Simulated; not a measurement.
# CaN6Pd, r2SCAN with spin-orbit coupling: a self-consistent calculation at fixed positions

Program: an electronic-structure code (development build), plane waves with its own PAW datasets. The cell is a known structure type with other elements put in, at an estimated volume. It was generated, and needn't be a real material.

## Input

Lengths are in Å, energies in eV and positions fractional. Keys for the starting density, mixing and convergence are left out.

```yaml
crystal:
  lattice:
    - [2.518884, 4.362834, 0.0]
    - [-2.518884, 4.362834, 0.0]
    - [-2.518884, 1.454275, 4.72068]
  atoms:
    - { symbol: Ca, position: [0.5, 0.0, 0.5] }
    - { symbol: "N", position: [0.249, 0.846, 0.79] }
    - { symbol: "N", position: [0.905, 0.459, 0.79] }
    - { symbol: "N", position: [0.636, 0.115, 0.79] }
    - { symbol: "N", position: [0.751, 0.154, 0.21] }
    - { symbol: "N", position: [0.095, 0.541, 0.21] }
    - { symbol: "N", position: [0.364, 0.885, 0.21] }
    - { symbol: Pd, position: [0.0, 0.0, 0.0], spin: 1, spin_axis: [-0.45428, 0.26228, 0.85137] }
kpoints:
  mp_grid: { grid: [4, 5, 4], shift: [0.0, 0.0, 0.0] }
magnetization:
  noncollinear: true
  spin_orbit: true
scf:
  occupations: { method: fermi_dirac }
hamiltonian:
  pseudopotentials: { kind: paw_fr }
  xc: r2scan
basis:
  ecutwfc: 500
```

## Result

- Free energy: -11087.1202 eV per cell, -1385.8900 eV per atom (its zero depends on the PAW datasets)
- Energy extrapolated to zero smearing: -11087.1081 eV per cell
- Valence electrons: 58
- k-points at the start of the run: 42
- Spin: spinor wavefunctions
- Total spin moment of the cell: about (-5.4, 3.1, 10.2) μB

Electrons near each atom are the smooth valence density's integral over a sphere (radii in Å: Ca 1.40, N 1.02, Pd 1.40). The spheres may overlap, only waves up to 11 Å⁻¹ are summed, and the values aren't ionic charges. The spin moments are the program's own, under a smooth weight round each atom that overlaps its neighbours', so an atom can show some of a neighbour's spin and they needn't add up to the total.

| Atom | Electrons | Spin moment (x, y, z), μB |
|---|---|---|
| Ca 1 | 9.23 | -0.15, 0.09, 0.28 |
| N 2 | 4.62 | -0.76, 0.44, 1.43 |
| N 3 | 4.62 | -0.76, 0.44, 1.43 |
| N 4 | 4.62 | -0.76, 0.44, 1.43 |
| N 5 | 4.62 | -0.76, 0.44, 1.43 |
| N 6 | 4.62 | -0.76, 0.44, 1.43 |
| N 7 | 4.62 | -0.76, 0.44, 1.43 |
| Pd 8 | 19.55 | -0.51, 0.30, 0.96 |

Long-wave Fourier components of the smooth valence density, as its integral over the cell times exp(-iG·r), in electrons:

| h k l | d, Å | Re | Im |
|---|---|---|---|
| 0 0 1 | 4.721 | 13.3 | 0.00 |
| 1 1 0 | 4.170 | 8.12 | 0.00 |
| 0 1 1 | 4.170 | 8.12 | 0.00 |
| 1 0 0 | 4.170 | 8.12 | 0.00 |
| 0 1 0 | 3.714 | 22.5 | 0.00 |
| 1 0 -1 | 3.714 | 22.5 | 0.00 |
| 1 1 1 | 3.714 | 22.5 | 0.00 |
| 1 1 -1 | 2.749 | 14.4 | 0.00 |
| 0 1 2 | 2.749 | 14.4 | 0.00 |
| 1 0 1 | 2.749 | 14.4 | 0.00 |
| 1 -1 -1 | 2.519 | 6.63 | 0.00 |
| 1 2 1 | 2.519 | 6.63 | 0.00 |
| 2 1 0 | 2.519 | 6.63 | 0.00 |
| 0 1 -1 | 2.376 | 4.78 | 0.00 |

A later search on this cell and these settings reached a lower state, so the state above isn't the ground state.
